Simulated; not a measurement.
# Ba2Cl2B2F7, PBEsol: a self-consistent calculation at fixed positions

Program: an electronic-structure code (development build), plane waves with its own PAW datasets. The cell is a crystal's, with a point defect. It was generated, and needn't be a real material.

## Input

Lengths are in Å, energies in eV and positions fractional. Keys for the starting density, mixing and convergence are left out.

```yaml
crystal:
  lattice:
    - [5.170676, -0.00809, 0.023686]
    - [-0.014471, 9.251059, -0.010187]
    - [0.021448, -0.005157, 4.703144]
  atoms:
    - { symbol: Ba, position: [0.994672, 0.702048, 0.976263] }
    - { symbol: Ba, position: [0.496082, 0.295831, 0.490275] }
    - { symbol: Cl, position: [0.481443, 0.515982, 0.999611] }
    - { symbol: Cl, position: [0.996075, 0.487088, 0.488536] }
    - { symbol: B, position: [0.509799, 0.858792, 0.395584] }
    - { symbol: B, position: [0.998705, 0.134723, 0.91443] }
    - { symbol: F, position: [0.501149, 0.857672, 0.115248] }
    - { symbol: F, position: [0.000501, 0.150965, 0.610032] }
    - { symbol: F, position: [0.206824, 0.198541, 0.976315] }
    - { symbol: F, position: [0.713593, 0.800087, 0.476268] }
    - { symbol: F, position: [0.776458, 0.196452, 0.978285] }
    - { symbol: F, position: [0.502968, 0.009887, 0.479055] }
    - { symbol: F, position: [0.005562, 0.981201, 0.981611] }
kpoints:
  mp_grid: { grid: [4, 2, 4], shift: [0.0, 0.5, 0.5] }
magnetization:
  spin_polarized: false
scf:
  occupations: { method: fermi_dirac }
  lower_state_search: "off"
hamiltonian:
  pseudopotentials: { kind: paw }
  xc: pbesol
total_charge: 2
basis:
  ecutwfc: 420
```

## Result

- Free energy: -19779.9214 eV per cell, -1521.5324 eV per atom (its zero depends on the PAW datasets)
- Energy extrapolated to zero smearing: -19779.8107 eV per cell
- Valence electrons: 87
- k-points at the start of the run: 16
- Spin: not polarised

Electrons near each atom are the smooth valence density's integral over a sphere (radii in Å: Ba 1.40, Cl 1.28, B 1.15, F 0.96). The spheres may overlap, only waves up to 11 Å⁻¹ are summed, and the values aren't ionic charges.

| Atom | Electrons |
|---|---|
| Ba 1 | 7.27 |
| Ba 2 | 7.25 |
| Cl 3 | 6.05 |
| Cl 4 | 6.04 |
| B 5 | 6.02 |
| B 6 | 6.92 |
| F 7 | 6.83 |
| F 8 | 6.76 |
| F 9 | 6.92 |
| F 10 | 6.89 |
| F 11 | 6.87 |
| F 12 | 6.73 |
| F 13 | 6.77 |

Long-wave Fourier components of the smooth valence density, as its integral over the cell times exp(-iG·r), in electrons:

| h k l | d, Å | Re | Im |
|---|---|---|---|
| 0 1 0 | 9.251 | 13.9 | -6.38 |
| 1 0 0 | 5.170 | 1.53 | 6.13 |
| 0 0 1 | 4.703 | 6.51 | 0.64 |
| 0 2 0 | 4.625 | -5.96 | -3.74 |
| 1 -1 0 | 4.519 | 6.33 | 7.78 |
| 1 1 0 | 4.507 | -5.98 | -2.81 |
| 0 1 -1 | 4.196 | -6.80 | 0.43 |
| 0 1 1 | 4.189 | 11.4 | 0.55 |
| 1 0 1 | 3.495 | 10.1 | 5.49 |
| 1 0 -1 | 3.463 | 7.96 | -17.9 |
| 1 -2 0 | 3.453 | 1.77 | 12.1 |
| 1 2 0 | 3.442 | -4.70 | -22.4 |
| 0 2 -1 | 3.301 | -14.3 | -6.15 |
| 0 2 1 | 3.294 | 6.28 | -9.19 |

This state isn't known to be the ground state.
